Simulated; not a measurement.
# Ni2Cl4, PBE +U: a self-consistent calculation at fixed positions

Program: an electronic-structure code (development build), plane waves with its own PAW datasets. The cell is a known structure type with other elements put in, at an estimated volume. It was generated, and needn't be a real material.

## Input

Lengths are in Å, energies in eV and positions fractional. Keys for the starting density, mixing and convergence are left out.

```yaml
crystal:
  lattice:
    - [5.58888423, 0.0, 0.0]
    - [0.0, 5.58888423, 0.0]
    - [0.0, 0.0, 3.67386242]
  atoms:
    - { symbol: Ni, position: [0.0, 0.0, 0.0], spin: 2.0 }
    - { symbol: Ni, position: [0.5, 0.5, 0.5], spin: 2.0 }
    - { symbol: Cl, position: [0.304, 0.304, 0.0] }
    - { symbol: Cl, position: [0.696, 0.696, 0.0] }
    - { symbol: Cl, position: [0.804, 0.196, 0.5] }
    - { symbol: Cl, position: [0.196, 0.804, 0.5] }
kpoints:
  mp_grid: { grid: [3, 3, 5], shift: [0.0, 0.0, 0.0] }
magnetization:
  spin_polarized: true
scf:
  occupations: { method: fermi_dirac, width: 0.0212 }
  lower_state_search: full
hamiltonian:
  pseudopotentials: { kind: paw }
  xc: pbe
  hubbard:
    projectors: all-electron-ortho-atomic
    sites: [{ species: Ni, l: d, u_eff: 2.31 }]
basis:
  ecutwfc: 420
```

## Result

- Free energy: -15999.7043 eV per cell, -2666.6174 eV per atom (its zero depends on the PAW datasets)
- Energy extrapolated to zero smearing: -15999.7043 eV per cell
- Valence electrons: 64
- k-points at the start of the run: 23 (the crystal's symmetry wasn't imposed)
- Spin: collinear
- Total spin moment of the cell: about 0.0 μB

Electrons near each atom are the smooth valence density's integral over a sphere (radii in Å: Ni 1.38, Cl 1.28). The spheres may overlap, only waves up to 11 Å⁻¹ are summed, and the values aren't ionic charges. The spin moments are the program's own, from other spheres that don't overlap.

| Atom | Electrons | Spin moment, μB |
|---|---|---|
| Ni 1 | 17.31 | -1.51 |
| Ni 2 | 17.31 | 1.51 |
| Cl 3 | 6.26 | 0.05 |
| Cl 4 | 6.26 | 0.05 |
| Cl 5 | 6.26 | -0.05 |
| Cl 6 | 6.26 | -0.05 |

Long-wave Fourier components of the smooth valence density, as its integral over the cell times exp(-iG·r), in electrons:

| h k l | d, Å | Re | Im |
|---|---|---|---|
| 1 1 0 | 3.952 | 31.8 | 0.00 |
| 1 -1 0 | 3.952 | 31.8 | 0.00 |
| 0 1 1 | 3.070 | 22.4 | 0.00 |
| 0 1 -1 | 3.070 | 22.4 | 0.00 |
| 1 0 1 | 3.070 | 22.4 | 0.00 |
| 1 0 -1 | 3.070 | 22.4 | 0.00 |
| 0 2 0 | 2.794 | 16.3 | 0.00 |
| 2 0 0 | 2.794 | 16.3 | 0.00 |
| 1 1 1 | 2.691 | -10.5 | 0.00 |
| 1 1 -1 | 2.691 | -10.5 | 0.00 |
| 1 -1 1 | 2.691 | 10.5 | 0.00 |
| 1 -1 -1 | 2.691 | 10.5 | 0.00 |
| 1 2 0 | 2.499 | 6.09 | 0.00 |
| 1 -2 0 | 2.499 | -6.09 | 0.00 |

This state isn't known to be the ground state.
